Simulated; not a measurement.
# Cr2, PBE: a self-consistent calculation at fixed positions

Program: an electronic-structure code (development build), plane waves with its own PAW datasets. The cell is a known structure type with other elements put in, at an estimated volume. It was generated, and needn't be a real material.

## Input

Lengths are in Å, energies in eV and positions fractional. Keys for the starting density, mixing and convergence are left out.

```yaml
crystal:
  lattice:
    - [2.67342428, -0.05548231, 0.03678648]
    - [-1.38334806, 2.39404541, -0.00932712]
    - [-0.15202728, -0.0481817, 4.16611009]
  atoms:
    - { symbol: Cr, position: [0.292211881, 0.631024177, 0.252107667], spin: 2.51, spin_axis: [0.0, 0.0, 1.0] }
    - { symbol: Cr, position: [0.669135827, 0.349635118, 0.756867687], spin: 2.51, spin_axis: [0.86603, 0.0, 0.5] }
kpoints:
  mp_grid: { grid: [8, 7, 4], shift: [0.0, 0.0, 0.0] }
magnetization:
  noncollinear: true
  spin_orbit: false
scf:
  occupations: { method: methfessel_paxton, width: 0.0315 }
hamiltonian:
  pseudopotentials: { kind: paw }
  xc: pbe
basis:
  ecutwfc: 420
```

## Result

The moments were held by a constraint that the input above leaves out: spin_locking {"lock_directions": true}.

- Free energy: -6754.3789 eV per cell, -3377.1895 eV per atom (its zero depends on the PAW datasets)
- Energy extrapolated to zero smearing: -6754.3790 eV per cell
- Valence electrons: 28
- k-points at the start of the run: 114
- Spin: spinor wavefunctions
- Total spin moment of the cell: about (0.2, 0.0, 0.3) μB

Electrons near each atom are the smooth valence density's integral over a sphere (radii in Å: Cr 1.40). The spheres may overlap, only waves up to 11 Å⁻¹ are summed, and the values aren't ionic charges. The spin moments are the program's own, under a smooth weight round each atom that overlaps its neighbours', so an atom can show some of a neighbour's spin and they needn't add up to the total.

| Atom | Electrons | Spin moment (x, y, z), μB |
|---|---|---|
| Cr 1 | 13.61 | 0.01, 0.00, 0.20 |
| Cr 2 | 13.61 | 0.17, 0.00, 0.11 |

Long-wave Fourier components of the smooth valence density, as its integral over the cell times exp(-iG·r), in electrons:

| h k l | d, Å | Re | Im |
|---|---|---|---|
| 0 0 1 | 4.168 | 0.34 | -0.01 |
| 1 -1 0 | 2.368 | -7.43 | -0.45 |
| 0 1 0 | 2.365 | -9.87 | -0.60 |
| 1 0 0 | 2.287 | -5.61 | -0.69 |
| 0 0 2 | 2.084 | -13.6 | 0.77 |
| 1 -1 -1 | 2.073 | -12.0 | -1.07 |
| 0 1 -1 | 2.064 | -10.6 | -0.94 |
| 0 1 1 | 2.050 | 10.2 | 0.33 |
| 1 -1 1 | 2.044 | 11.7 | 0.38 |
| 1 0 -1 | 2.025 | 12.0 | 1.82 |
| 1 0 1 | 1.985 | -12.0 | -1.12 |
| 1 -1 -2 | 1.577 | 4.34 | 0.51 |
| 0 1 -2 | 1.570 | 5.83 | 0.69 |
| 1 0 -2 | 1.558 | 3.81 | 0.69 |
